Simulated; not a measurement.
# O8H2Bi2, r2SCAN: a self-consistent calculation at fixed positions

Program: an electronic-structure code (development build), plane waves with its own PAW datasets. The cell is a known structure type with other elements put in, then strained and with its atoms displaced. It was generated, and needn't be a real material.

## Input

Lengths are in Å, energies in eV and positions fractional. Keys for the starting density, mixing and convergence are left out.

```yaml
crystal:
  lattice:
    - [3.741489, -0.082812, -0.020129]
    - [2.031602, -7.506048, 0.04406]
    - [0.029017, 0.040167, -5.456743]
  atoms:
    - { symbol: O, position: [0.189241, 0.614189, 0.527129] }
    - { symbol: O, position: [0.809256, 0.382912, 0.037012] }
    - { symbol: O, position: [0.801261, 0.373719, 0.496025] }
    - { symbol: O, position: [0.220398, 0.604037, 0.972318] }
    - { symbol: H, position: [0.036772, 0.837595, 0.749265] }
    - { symbol: H, position: [0.917335, 0.167389, 0.255887] }
    - { symbol: Bi, position: [0.31644, 0.381363, 0.74169] }
    - { symbol: Bi, position: [0.683549, 0.611412, 0.242604] }
    - { symbol: O, position: [0.623503, 0.82188, 0.748496] }
    - { symbol: O, position: [0.407799, 0.194462, 0.242451] }
    - { symbol: O, position: [0.01239, 0.008069, 0.001548] }
    - { symbol: O, position: [0.024907, 0.998332, 0.479511] }
kpoints:
  mp_grid: { grid: [5, 3, 4], shift: [0.0, 0.5, 0.0] }
magnetization:
  spin_polarized: false
scf:
  occupations: { method: methfessel_paxton, width: 0.139 }
  lower_state_search: "off"
hamiltonian:
  pseudopotentials: { kind: paw }
  xc: r2scan
basis:
  ecutwfc: 500
```

## Result

- Free energy: -29372.1534 eV per cell, -2447.6795 eV per atom (its zero depends on the PAW datasets)
- Energy extrapolated to zero smearing: -29372.1505 eV per cell
- Valence electrons: 80
- k-points at the start of the run: 31
- Spin: not polarised

Electrons near each atom are the smooth valence density's integral over a sphere (radii in Å: O 0.95, H 0.66, Bi 1.40). The spheres may overlap, only waves up to 11 Å⁻¹ are summed, and the values aren't ionic charges.

| Atom | Electrons |
|---|---|
| O 1 | 5.57 |
| O 2 | 5.59 |
| O 3 | 5.57 |
| O 4 | 5.62 |
| H 5 | 0.35 |
| H 6 | 0.32 |
| Bi 7 | 12.75 |
| Bi 8 | 12.71 |
| O 9 | 5.20 |
| O 10 | 5.18 |
| O 11 | 5.15 |
| O 12 | 5.15 |

Long-wave Fourier components of the smooth valence density, as its integral over the cell times exp(-iG·r), in electrons:

| h k l | d, Å | Re | Im |
|---|---|---|---|
| 0 1 0 | 7.459 | -19.9 | -1.58 |
| 0 0 1 | 5.456 | 0.00 | -0.27 |
| 0 1 -1 | 4.435 | -1.48 | 0.46 |
| 0 1 1 | 4.372 | 1.00 | -0.14 |
| 0 2 0 | 3.729 | 7.07 | 0.60 |
| 1 1 0 | 3.664 | 4.20 | 0.01 |
| 1 0 0 | 3.590 | 1.65 | -0.39 |
| 0 2 -1 | 3.100 | 21.4 | -1.01 |
| 0 2 1 | 3.058 | -19.1 | -1.95 |
| 1 2 0 | 3.053 | 6.53 | -1.69 |
| 1 1 1 | 3.052 | -14.1 | -2.24 |
| 1 1 -1 | 3.032 | 14.0 | 0.63 |
| 1 0 1 | 3.019 | 11.0 | 0.45 |
| 1 0 -1 | 2.979 | -12.2 | 0.41 |

This state isn't known to be the ground state.
